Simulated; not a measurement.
# C8Rb2Au2, a composed functional: a self-consistent calculation at fixed positions

Program: an electronic-structure code (development build), plane waves with its own PAW datasets. The cell is a known structure type with other elements put in, at an estimated volume. It was generated, and needn't be a real material.

## Input

Lengths are in Å, energies in eV and positions fractional. Keys for the starting density, mixing and convergence are left out.

```yaml
crystal:
  lattice:
    - [0.0, 4.832689, 0.0]
    - [1.101865, -2.416344, 5.002455]
    - [7.991705, 0.0, 0.0]
  atoms:
    - { symbol: C, position: [0.313, 0.0374, 0.1446] }
    - { symbol: C, position: [0.7756, 0.9626, 0.3554] }
    - { symbol: C, position: [0.687, 0.9626, 0.8554] }
    - { symbol: C, position: [0.2244, 0.0374, 0.6446] }
    - { symbol: Rb, position: [0.7263, 0.5, 0.75] }
    - { symbol: Rb, position: [0.2737, 0.5, 0.25] }
    - { symbol: C, position: [0.1645, 0.371, 0.9306] }
    - { symbol: C, position: [0.2935, 0.629, 0.5694] }
    - { symbol: C, position: [0.8355, 0.629, 0.0694] }
    - { symbol: C, position: [0.7065, 0.371, 0.4306] }
    - { symbol: Au, position: [0.0, 0.0, 0.0] }
    - { symbol: Au, position: [0.5, 0.0, 0.5] }
kpoints:
  mp_grid: { grid: [4, 4, 3], shift: [0.0, 0.5, 0.5] }
magnetization:
  spin_polarized: false
scf:
  occupations: { method: methfessel_paxton, width: 0.0158 }
  lower_state_search: "off"
hamiltonian:
  pseudopotentials: { kind: paw }
  xc: { exchange: pbe, correlation: lda }
basis:
  ecutwfc: 420
```

## Result

- Free energy: -35109.0986 eV per cell, -2925.7582 eV per atom (its zero depends on the PAW datasets)
- Energy extrapolated to zero smearing: -35109.0986 eV per cell
- Valence electrons: 88
- k-points at the start of the run: 16
- Spin: not polarised

Electrons near each atom are the smooth valence density's integral over a sphere (radii in Å: C 1.06, Rb 1.40, Au 1.40). The spheres may overlap, only waves up to 11 Å⁻¹ are summed, and the values aren't ionic charges.

| Atom | Electrons |
|---|---|
| C 1 | 3.48 |
| C 2 | 3.48 |
| C 3 | 3.48 |
| C 4 | 3.48 |
| Rb 5 | 7.59 |
| Rb 6 | 7.59 |
| C 7 | 3.52 |
| C 8 | 3.52 |
| C 9 | 3.52 |
| C 10 | 3.52 |
| Au 11 | 19.08 |
| Au 12 | 19.08 |

Long-wave Fourier components of the smooth valence density, as its integral over the cell times exp(-iG·r), in electrons:

| h k l | d, Å | Re | Im |
|---|---|---|---|
| 0 1 0 | 5.003 | 21.6 | 0.00 |
| 1 -1 0 | 4.352 | 1.66 | 0.00 |
| 1 0 0 | 4.352 | -1.66 | 0.00 |
| 1 -1 -1 | 3.962 | 23.9 | 0.00 |
| 1 0 1 | 3.962 | 23.9 | 0.00 |
| 0 0 2 | 3.902 | 21.2 | 0.00 |
| 1 0 -1 | 3.658 | 34.3 | 0.00 |
| 1 -1 1 | 3.658 | 34.3 | 0.00 |
| 0 1 2 | 3.459 | 31.6 | 0.00 |
| 1 -1 -2 | 3.051 | 6.43 | 0.00 |
| 1 0 2 | 3.051 | -6.43 | 0.00 |
| 0 1 -2 | 2.799 | 20.8 | 0.00 |
| 1 -1 2 | 2.779 | -9.86 | 0.00 |
| 1 0 -2 | 2.779 | 9.86 | 0.00 |

This state isn't known to be the ground state.
